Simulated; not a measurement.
# Cs2Si4, HSE06: a self-consistent calculation at fixed positions

Program: an electronic-structure code (development build), plane waves with its own PAW datasets. The cell is a known structure type with other elements put in, at an estimated volume. It was generated, and needn't be a real material.

## Input

Lengths are in Å, energies in eV and positions fractional. Keys for the starting density, mixing and convergence are left out.

```yaml
crystal:
  lattice:
    - [0.0, 4.337685, 0.0]
    - [4.337685, 0.0, 0.0]
    - [2.168842, 2.168842, -7.508584]
  atoms:
    - { symbol: Cs, position: [0.0, 0.0, 0.0] }
    - { symbol: Cs, position: [0.75, 0.25, 0.5] }
    - { symbol: Si, position: [0.417, 0.417, 0.166] }
    - { symbol: Si, position: [0.167, 0.667, 0.666] }
    - { symbol: Si, position: [0.333, 0.833, 0.334] }
    - { symbol: Si, position: [0.583, 0.583, 0.834] }
kpoints:
  mp_grid: { grid: [3, 3, 1], shift: [0, 0, 0] }
magnetization:
  spin_polarized: false
scf:
  occupations: { method: gaussian, width: 0.0324 }
hamiltonian:
  pseudopotentials: { kind: paw }
  xc: hse06
basis:
  ecutwfc: 420
```

## Result

The hybrid ran on the mesh above. Its free energy and density were then corrected to a 4×4×3 mesh, by adding the change that a PBE run showed between the two meshes.

- Free energy: -13891.4241 eV per cell, -2315.2373 eV per atom (its zero depends on the PAW datasets)
- Valence electrons: 34
- k-points at the start of the run: 4
- Spin: not polarised

Electrons near each atom are the smooth valence density's integral over a sphere (radii in Å: Cs 1.40, Si 1.40). The spheres may overlap, only waves up to 11 Å⁻¹ are summed, and the values aren't ionic charges.

| Atom | Electrons |
|---|---|
| Cs 1 | 6.80 |
| Cs 2 | 6.80 |
| Si 3 | 3.24 |
| Si 4 | 3.24 |
| Si 5 | 3.24 |
| Si 6 | 3.24 |

Long-wave Fourier components of the smooth valence density, as its integral over the cell times exp(-iG·r), in electrons:

| h k l | d, Å | Re | Im |
|---|---|---|---|
| 0 1 0 | 4.167 | 1.39 | -1.39 |
| 0 1 1 | 4.167 | 1.39 | 1.39 |
| 1 0 0 | 4.167 | 1.39 | 1.39 |
| 1 0 1 | 4.167 | 1.39 | -1.39 |
| 0 0 2 | 3.754 | 5.10 | 0.00 |
| 0 1 2 | 3.278 | 3.44 | -3.44 |
| 0 1 -1 | 3.278 | 3.42 | 3.42 |
| 1 0 2 | 3.278 | 3.44 | 3.44 |
| 1 0 -1 | 3.278 | 3.42 | -3.42 |
| 1 1 0 | 2.839 | 7.07 | 0.00 |
| 1 1 2 | 2.839 | 7.07 | 0.00 |
| 1 -1 1 | 2.839 | 7.07 | 0.00 |
| 1 -1 -1 | 2.839 | 7.07 | 0.00 |
| 0 1 -2 | 2.469 | 2.61 | -2.61 |

This state isn't known to be the ground state.
